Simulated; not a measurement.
# Ta2Sn2, PBE: a self-consistent calculation at fixed positions

Program: an electronic-structure code (development build), plane waves with its own PAW datasets. The cell is a known structure type with other elements put in, then strained and with its atoms displaced. It was generated, and needn't be a real material.

## Input

Lengths are in Å, energies in eV and positions fractional. Keys for the starting density, mixing and convergence are left out.

```yaml
crystal:
  lattice:
    - [-0.004305, 3.594797, -0.096121]
    - [3.600128, -0.004305, -0.135847]
    - [2.030238, 1.959633, -6.415302]
  atoms:
    - { symbol: Ta, position: [0.016731, 0.028129, 0.992479] }
    - { symbol: Ta, position: [0.752387, 0.260352, 0.498799] }
    - { symbol: Sn, position: [0.486886, 0.497214, 0.013397] }
    - { symbol: Sn, position: [0.252444, 0.748325, 0.483413] }
kpoints:
  mp_grid: { grid: [5, 5, 3], shift: [0.0, 0.0, 0.5] }
magnetization:
  spin_polarized: false
scf:
  occupations: { method: fermi_dirac, width: 0.0179 }
  lower_state_search: "off"
hamiltonian:
  pseudopotentials: { kind: paw }
  xc: pbe
basis:
  ecutwfc: 420
```

## Result

- Free energy: -31907.7621 eV per cell, -7976.9405 eV per atom (its zero depends on the PAW datasets)
- Energy extrapolated to zero smearing: -31907.7607 eV per cell
- Valence electrons: 54
- k-points at the start of the run: 38
- Spin: not polarised

Electrons near each atom are the smooth valence density's integral over a sphere (radii in Å: Ta 1.40, Sn 1.40). The spheres may overlap, only waves up to 11 Å⁻¹ are summed, and the values aren't ionic charges.

| Atom | Electrons |
|---|---|
| Ta 1 | 11.40 |
| Ta 2 | 11.40 |
| Sn 3 | 12.85 |
| Sn 4 | 12.86 |

Long-wave Fourier components of the smooth valence density, as its integral over the cell times exp(-iG·r), in electrons:

| h k l | d, Å | Re | Im |
|---|---|---|---|
| 0 0 1 | 6.279 | 0.01 | -1.83 |
| 0 1 1 | 3.524 | -0.01 | -1.83 |
| 1 0 1 | 3.502 | -2.37 | 1.00 |
| 1 0 0 | 3.405 | -1.56 | -3.07 |
| 0 1 0 | 3.388 | -2.27 | 0.11 |
| 0 0 2 | 3.140 | 30.7 | 1.10 |
| 0 1 2 | 2.833 | -3.58 | 2.11 |
| 1 0 2 | 2.800 | -0.17 | -0.95 |
| 1 0 -1 | 2.657 | -0.95 | -0.38 |
| 0 1 -1 | 2.631 | -2.08 | -3.66 |
| 1 -1 0 | 2.547 | -0.01 | 0.69 |
| 1 1 1 | 2.533 | -0.09 | -1.37 |
| 1 1 2 | 2.426 | 22.5 | -0.33 |
| 1 -1 -1 | 2.373 | 22.0 | 0.43 |

This state isn't known to be the ground state.
